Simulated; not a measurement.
# NaSi2Ir2, LDA: a self-consistent calculation at fixed positions

Program: an electronic-structure code (development build), plane waves with its own PAW datasets. The cell is a known structure type with other elements put in, at an estimated volume. It was generated, and needn't be a real material.

## Input

Lengths are in Å, energies in eV and positions fractional. Keys for the starting density, mixing and convergence are left out.

```yaml
crystal:
  lattice:
    - [0.0, 3.91082689, 0.0]
    - [3.91082689, 0.0, 0.0]
    - [1.95541395, 1.95541395, -4.85157569]
  atoms:
    - { symbol: Na, position: [0.0, 0.0, 0.0] }
    - { symbol: Si, position: [0.3739, 0.3739, 0.2522] }
    - { symbol: Si, position: [0.6261, 0.6261, 0.7478] }
    - { symbol: Ir, position: [0.75, 0.25, 0.5] }
    - { symbol: Ir, position: [0.25, 0.75, 0.5] }
kpoints:
  mp_grid: { grid: [5, 5, 4], shift: [0.5, 0.5, 0.5] }
magnetization:
  spin_polarized: false
scf:
  occupations: { method: fermi_dirac, width: 0.0177 }
  lower_state_search: "off"
hamiltonian:
  pseudopotentials: { kind: paw }
  xc: lda
basis:
  ecutwfc: 420
```

## Result

- Free energy: -26013.4781 eV per cell, -5202.6956 eV per atom (its zero depends on the PAW datasets)
- Energy extrapolated to zero smearing: -26013.4768 eV per cell
- Valence electrons: 51
- k-points at the start of the run: 30
- Spin: not polarised

Electrons near each atom are the smooth valence density's integral over a sphere (radii in Å: Na 1.40, Si 1.40, Ir 1.40). The spheres may overlap, only waves up to 11 Å⁻¹ are summed, and the values aren't ionic charges.

| Atom | Electrons |
|---|---|
| Na 1 | 8.50 |
| Si 2 | 4.42 |
| Si 3 | 4.42 |
| Ir 4 | 16.57 |
| Ir 5 | 16.57 |

Long-wave Fourier components of the smooth valence density, as its integral over the cell times exp(-iG·r), in electrons:

| h k l | d, Å | Re | Im |
|---|---|---|---|
| 0 0 1 | 4.852 | -19.7 | 0.00 |
| 0 1 0 | 3.627 | 4.81 | 0.00 |
| 0 1 1 | 3.627 | 4.81 | 0.00 |
| 1 0 0 | 3.627 | 4.81 | 0.00 |
| 1 0 1 | 3.627 | 4.81 | 0.00 |
| 1 1 1 | 2.765 | -10.2 | 0.00 |
| 1 -1 0 | 2.765 | -10.2 | 0.00 |
| 0 1 2 | 2.492 | 6.94 | 0.00 |
| 0 1 -1 | 2.492 | 6.95 | 0.00 |
| 1 0 2 | 2.492 | 6.94 | 0.00 |
| 1 0 -1 | 2.492 | 6.95 | 0.00 |
| 0 0 2 | 2.426 | 20.4 | 0.00 |
| 1 1 0 | 2.402 | 21.2 | 0.00 |
| 1 1 2 | 2.402 | 21.2 | 0.00 |

This state isn't known to be the ground state.
